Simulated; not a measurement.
# Fe10Si5, a composed functional: a self-consistent calculation at fixed positions

Program: an electronic-structure code (development build), plane waves with its own PAW datasets. The cell is a crystal's, with a point defect. It was generated, and needn't be a real material.

## Input

Lengths are in Å, energies in eV and positions fractional. Keys for the starting density, mixing and convergence are left out.

```yaml
crystal:
  lattice:
    - [6.733759, 0.098051, 0.085381]
    - [-3.281965, 5.554199, -0.123535]
    - [0.059624, -0.065191, 4.814408]
  atoms:
    - { symbol: Fe, position: [0.330718, 0.671703, 0.005404] }
    - { symbol: Fe, position: [0.662545, 0.3285, 0.505604] }
    - { symbol: Fe, position: [0.649975, 0.296097, 0.003032] }
    - { symbol: Fe, position: [0.321874, 0.660077, 0.497624] }
    - { symbol: Fe, position: [0.225119, 0.001978, 0.249945] }
    - { symbol: Fe, position: [0.236177, 0.246837, 0.749785] }
    - { symbol: Fe, position: [0.004313, 0.220542, 0.236313] }
    - { symbol: Fe, position: [0.765146, 0.98874, 0.743213] }
    - { symbol: Fe, position: [0.767207, 0.791388, 0.239645] }
    - { symbol: Fe, position: [0.993292, 0.771217, 0.73876] }
    - { symbol: Si, position: [0.576569, 0.978078, 0.274123] }
    - { symbol: Si, position: [0.607337, 0.625419, 0.761157] }
    - { symbol: Si, position: [0.010232, 0.638097, 0.257058] }
    - { symbol: Si, position: [0.384465, 0.001578, 0.752291] }
    - { symbol: Si, position: [0.422789, 0.424292, 0.251177] }
kpoints:
  mp_grid: { grid: [3, 3, 4], shift: [0.5, 0.0, 0.5] }
magnetization:
  spin_polarized: false
scf:
  occupations: { method: fermi_dirac }
  lower_state_search: "off"
hamiltonian:
  pseudopotentials: { kind: paw }
  xc: { exchange: b88, correlation: vwn5 }
basis:
  ecutwfc: 420
```

## Result

- Free energy: -48419.4050 eV per cell, -3227.9603 eV per atom (its zero depends on the PAW datasets)
- Energy extrapolated to zero smearing: -48419.0189 eV per cell
- Valence electrons: 180
- k-points at the start of the run: 18
- Spin: not polarised

Electrons near each atom are the smooth valence density's integral over a sphere (radii in Å: Fe 1.40, Si 1.40). The spheres may overlap, only waves up to 11 Å⁻¹ are summed, and the values aren't ionic charges.

| Atom | Electrons |
|---|---|
| Fe 1 | 16.42 |
| Fe 2 | 16.22 |
| Fe 3 | 16.23 |
| Fe 4 | 16.45 |
| Fe 5 | 16.18 |
| Fe 6 | 15.77 |
| Fe 7 | 15.67 |
| Fe 8 | 15.95 |
| Fe 9 | 16.21 |
| Fe 10 | 15.90 |
| Si 11 | 4.38 |
| Si 12 | 4.30 |
| Si 13 | 4.11 |
| Si 14 | 4.23 |
| Si 15 | 4.09 |

Long-wave Fourier components of the smooth valence density, as its integral over the cell times exp(-iG·r), in electrons:

| h k l | d, Å | Re | Im |
|---|---|---|---|
| 1 0 0 | 5.847 | -0.64 | -1.65 |
| 1 -1 0 | 5.693 | 6.84 | 1.60 |
| 0 1 0 | 5.600 | 11.2 | 2.07 |
| 0 0 1 | 4.812 | 0.21 | -2.83 |
| 1 -1 1 | 3.742 | 2.02 | 3.46 |
| 1 0 1 | 3.729 | -2.84 | -2.21 |
| 0 1 -1 | 3.702 | 3.55 | 0.36 |
| 1 0 -1 | 3.702 | 0.43 | 2.08 |
| 1 -1 -1 | 3.611 | -2.67 | 1.03 |
| 0 1 1 | 3.599 | 1.90 | -3.84 |
| 2 -1 0 | 3.365 | 29.5 | 0.60 |
| 1 1 0 | 3.307 | 27.1 | 9.69 |
| 1 -2 0 | 3.224 | 29.9 | -1.26 |
| 2 0 0 | 2.924 | -40.6 | -3.05 |

This state isn't known to be the ground state.
